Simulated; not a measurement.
# Pb3Tb, PBE: a self-consistent calculation at fixed positions

Program: an electronic-structure code (development build), plane waves with its own PAW datasets. The cell matches entry 1522522 of the Crystallography Open Database, at 1.008 times its volume per atom.

## Input

Lengths are in Å, energies in eV and positions fractional. Keys for the starting density, mixing and convergence are left out.

```yaml
crystal:
  lattice:
    - [4.826326, 0.0, 0.0]
    - [0.0, 4.826326, 0.0]
    - [0.0, 0.0, 4.826326]
  atoms:
    - { symbol: Pb, position: [0.0, 0.5, 0.5] }
    - { symbol: Pb, position: [0.5, 0.0, 0.5] }
    - { symbol: Pb, position: [0.5, 0.5, 0.0] }
    - { symbol: Tb, position: [0.0, 0.0, 0.0] }
kpoints:
  mp_grid: { grid: [4, 4, 4], shift: [0.0, 0.0, 0.0] }
magnetization:
  spin_polarized: false
scf:
  occupations: { method: gaussian, width: 0.0841 }
  lower_state_search: "off"
hamiltonian:
  pseudopotentials: { kind: paw }
  xc: pbe
basis:
  ecutwfc: 420
```

## Result

- Free energy: -45658.9904 eV per cell, -11414.7476 eV per atom (its zero depends on the PAW datasets)
- Energy extrapolated to zero smearing: -45658.8938 eV per cell
- Valence electrons: 61
- k-points at the start of the run: 10
- Spin: not polarised

Electrons near each atom are the smooth valence density's integral over a sphere (radii in Å: Pb 1.40, Tb 1.40). The spheres may overlap, only waves up to 11 Å⁻¹ are summed, and the values aren't ionic charges.

| Atom | Electrons |
|---|---|
| Pb 1 | 12.06 |
| Pb 2 | 12.06 |
| Pb 3 | 12.06 |
| Tb 4 | 16.86 |

Long-wave Fourier components of the smooth valence density, as its integral over the cell times exp(-iG·r), in electrons:

| h k l | d, Å | Re | Im |
|---|---|---|---|
| 0 0 1 | 4.826 | 4.54 | 0.00 |
| 0 1 0 | 4.826 | 4.54 | 0.00 |
| 1 0 0 | 4.826 | 4.54 | 0.00 |
| 0 1 1 | 3.413 | 4.22 | 0.00 |
| 0 1 -1 | 3.413 | 4.22 | 0.00 |
| 1 0 1 | 3.413 | 4.22 | 0.00 |
| 1 0 -1 | 3.413 | 4.22 | 0.00 |
| 1 1 0 | 3.413 | 4.22 | 0.00 |
| 1 -1 0 | 3.413 | 4.22 | 0.00 |
| 1 1 1 | 2.787 | 31.6 | 0.00 |
| 1 1 -1 | 2.787 | 31.6 | 0.00 |
| 1 -1 1 | 2.787 | 31.6 | 0.00 |
| 1 -1 -1 | 2.787 | 31.6 | 0.00 |
| 0 0 2 | 2.413 | 26.8 | 0.00 |

A later search on this cell and these settings reached a state 4.6 meV per atom lower, so the state above isn't the ground state.
